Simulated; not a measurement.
# HfI, PBE with spin-orbit coupling: a self-consistent calculation at fixed positions

Program: an electronic-structure code (development build), plane waves with its own PAW datasets. The cell is a known structure type with other elements put in, at an estimated volume. It was generated, and needn't be a real material.

## Input

Lengths are in Å, energies in eV and positions fractional. Keys for the starting density, mixing and convergence are left out.

```yaml
crystal:
  lattice:
    - [2.02819, 3.512924, 0.0]
    - [-2.02819, 3.512924, 0.0]
    - [0.0, 0.0, 4.163098]
  atoms:
    - { symbol: Hf, position: [0.0, 0.0, 0.0] }
    - { symbol: I, position: [0.3333, 0.3334, 0.5] }
kpoints:
  mp_grid: { grid: [5, 5, 4], shift: [0.0, 0.0, 0.0] }
magnetization:
  noncollinear: true
  spin_orbit: true
scf:
  occupations: { method: methfessel_paxton, width: 0.0444 }
hamiltonian:
  pseudopotentials: { kind: paw_fr }
  xc: pbe
basis:
  ecutwfc: 420
```

## Result

- Free energy: -23254.8856 eV per cell, -11627.4428 eV per atom (its zero depends on the PAW datasets)
- Energy extrapolated to zero smearing: -23254.8855 eV per cell
- Valence electrons: 43
- k-points at the start of the run: 27
- Spin: spinor wavefunctions, with every site's spin moment under 0.01 μB

Electrons near each atom are the smooth valence density's integral over a sphere (radii in Å: Hf 1.40, I 1.40). The spheres may overlap, only waves up to 11 Å⁻¹ are summed, and the values aren't ionic charges.

| Atom | Electrons |
|---|---|
| Hf 1 | 23.72 |
| I 2 | 15.10 |

Long-wave Fourier components of the smooth valence density, as its integral over the cell times exp(-iG·r), in electrons:

| h k l | d, Å | Re | Im |
|---|---|---|---|
| 0 0 1 | 4.163 | 8.03 | 0.00 |
| 0 1 0 | 3.513 | 13.3 | -9.76 |
| 1 0 0 | 3.513 | 13.3 | -9.76 |
| 1 1 0 | 3.513 | 13.3 | 9.76 |
| 0 1 1 | 2.685 | 20.5 | 7.91 |
| 0 1 -1 | 2.685 | 20.5 | 7.91 |
| 1 0 1 | 2.685 | 20.5 | 7.91 |
| 1 0 -1 | 2.685 | 20.5 | 7.91 |
| 1 1 1 | 2.685 | 20.5 | -7.91 |
| 1 1 -1 | 2.685 | 20.5 | -7.91 |
| 0 0 2 | 2.082 | 19.6 | 0.00 |
| 1 2 0 | 2.028 | 19.0 | 0.00 |
| 1 -1 0 | 2.028 | 19.0 | 0.00 |
| 2 1 0 | 2.028 | 19.0 | 0.00 |

This state isn't known to be the ground state.
